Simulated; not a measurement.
# Sr2F4, r2SCAN0: a self-consistent calculation at fixed positions

Program: an electronic-structure code (development build), plane waves with its own PAW datasets. The cell is strained, with displaced atoms. It was generated, and needn't be a real material.

## Input

Lengths are in Å, energies in eV and positions fractional. Keys for the starting density, mixing and convergence are left out.

```yaml
crystal:
  lattice:
    - [-2.876504, -0.053498, 2.846551]
    - [2.91942, -0.097746, 2.889467]
    - [-0.044248, 5.671246, -0.151244]
  atoms:
    - { symbol: Sr, position: [0.991228, 0.004832, 0.01549] }
    - { symbol: Sr, position: [0.49519, 0.473256, 0.48339] }
    - { symbol: F, position: [0.023303, 0.5209, 0.24668] }
    - { symbol: F, position: [0.525197, 0.012156, 0.780145] }
    - { symbol: F, position: [0.032567, 0.501953, 0.733244] }
    - { symbol: F, position: [0.471798, 0.963301, 0.272387] }
kpoints:
  mp_grid: { grid: [3, 3, 2], shift: [0, 0, 0] }
magnetization:
  spin_polarized: false
scf:
  occupations: { method: methfessel_paxton, width: 0.0418 }
hamiltonian:
  pseudopotentials: { kind: paw }
  xc: r2scan0
basis:
  ecutwfc: 500
```

## Result

The hybrid ran on the mesh above. Its free energy and density were then corrected to a 5×5×3 mesh, by adding the change that an r2SCAN run showed between the two meshes.

- Free energy: -10360.5284 eV per cell, -1726.7547 eV per atom (its zero depends on the PAW datasets)
- Valence electrons: 48
- k-points at the start of the run: 10
- Spin: not polarised

Electrons near each atom are the smooth valence density's integral over a sphere (radii in Å: Sr 1.40, F 0.96). The spheres may overlap, only waves up to 11 Å⁻¹ are summed, and the values aren't ionic charges.

| Atom | Electrons |
|---|---|
| Sr 1 | 8.08 |
| Sr 2 | 8.09 |
| F 3 | 6.81 |
| F 4 | 6.78 |
| F 5 | 6.78 |
| F 6 | 6.81 |

Long-wave Fourier components of the smooth valence density, as the integral over the cell of the density times exp(-iG·r), in electrons:

| h k l | d, Å | Re | Im |
|---|---|---|---|
| 0 0 1 | 5.665 | -0.24 | -1.54 |
| 0 1 0 | 4.104 | -0.05 | 0.64 |
| 1 0 0 | 4.045 | -0.03 | -2.17 |
| 0 1 -1 | 3.402 | 9.05 | 0.37 |
| 1 0 -1 | 3.335 | 11.3 | 0.89 |
| 1 0 1 | 3.251 | 7.87 | 0.81 |
| 0 1 1 | 3.249 | 13.3 | 0.52 |
| 1 -1 0 | 2.897 | -13.0 | 1.64 |
| 1 1 0 | 2.865 | -12.2 | 2.76 |
| 0 0 2 | 2.832 | -12.4 | 2.22 |
| 1 1 -1 | 2.613 | 3.03 | 0.81 |
| 1 -1 1 | 2.595 | -0.87 | 0.23 |
| 1 -1 -1 | 2.564 | 1.25 | 1.42 |
| 1 1 1 | 2.504 | -2.52 | -1.21 |

This state isn't known to be the ground state.
